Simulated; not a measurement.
# Zn2Br4, PBE: a self-consistent calculation at fixed positions

Program: an electronic-structure code (development build), plane waves with its own PAW datasets. The cell is strained, with displaced atoms. It was generated, and needn't be a real material.

## Input

Lengths are in Å, energies in eV and positions fractional. Keys for the starting density, mixing and convergence are left out.

```yaml
crystal:
  lattice:
    - [5.91885, 3.360369, -0.026292]
    - [-2.000189, 3.407547, 0.022859]
    - [-0.025521, -2.24439, 6.434768]
  atoms:
    - { symbol: Zn, position: [0.035801, 0.0512, 0.036864] }
    - { symbol: Zn, position: [0.461447, 0.454194, 0.983742] }
    - { symbol: Br, position: [0.143878, 0.397949, 0.793895] }
    - { symbol: Br, position: [0.59014, 0.908058, 0.747219] }
    - { symbol: Br, position: [0.383596, 0.06888, 0.215028] }
    - { symbol: Br, position: [0.853035, 0.693795, 0.254808] }
kpoints:
  mp_grid: { grid: [3, 5, 3], shift: [0.5, 0.0, 0.0] }
magnetization:
  spin_polarized: false
scf:
  occupations: { method: fermi_dirac }
  lower_state_search: "off"
hamiltonian:
  pseudopotentials: { kind: paw }
  xc: pbe
basis:
  ecutwfc: 420
```

## Result

- Free energy: -17774.8949 eV per cell, -2962.4825 eV per atom (its zero depends on the PAW datasets)
- Energy extrapolated to zero smearing: -17774.8949 eV per cell
- Valence electrons: 52
- k-points at the start of the run: 23
- Spin: not polarised

Electrons near each atom are the smooth valence density's integral over a sphere (radii in Å: Zn 1.40, Br 1.40). The spheres may overlap, only waves up to 11 Å⁻¹ are summed, and the values aren't ionic charges.

| Atom | Electrons |
|---|---|
| Zn 1 | 10.88 |
| Zn 2 | 11.16 |
| Br 3 | 6.13 |
| Br 4 | 6.03 |
| Br 5 | 6.13 |
| Br 6 | 5.98 |

Long-wave Fourier components of the smooth valence density, as its integral over the cell times exp(-iG·r), in electrons:

| h k l | d, Å | Re | Im |
|---|---|---|---|
| 1 0 0 | 6.694 | -2.16 | -5.65 |
| 0 0 1 | 6.441 | 23.8 | -1.40 |
| 1 0 -1 | 5.127 | -1.78 | -2.62 |
| 1 0 1 | 4.272 | 1.18 | -10.0 |
| 0 1 0 | 3.789 | 2.34 | -3.67 |
| 0 1 -1 | 3.765 | -2.23 | -1.89 |
| 1 -1 0 | 3.393 | 16.6 | 0.94 |
| 2 0 0 | 3.347 | 15.8 | 0.57 |
| 1 1 -1 | 3.341 | 15.7 | 1.08 |
| 1 -1 1 | 3.225 | 5.22 | -2.35 |
| 0 0 2 | 3.221 | 4.30 | -1.71 |
| 2 0 -1 | 3.217 | 4.15 | -0.03 |
| 1 1 0 | 3.209 | 2.38 | 0.69 |
| 1 0 -2 | 3.131 | 0.61 | -0.72 |

This state isn't known to be the ground state.
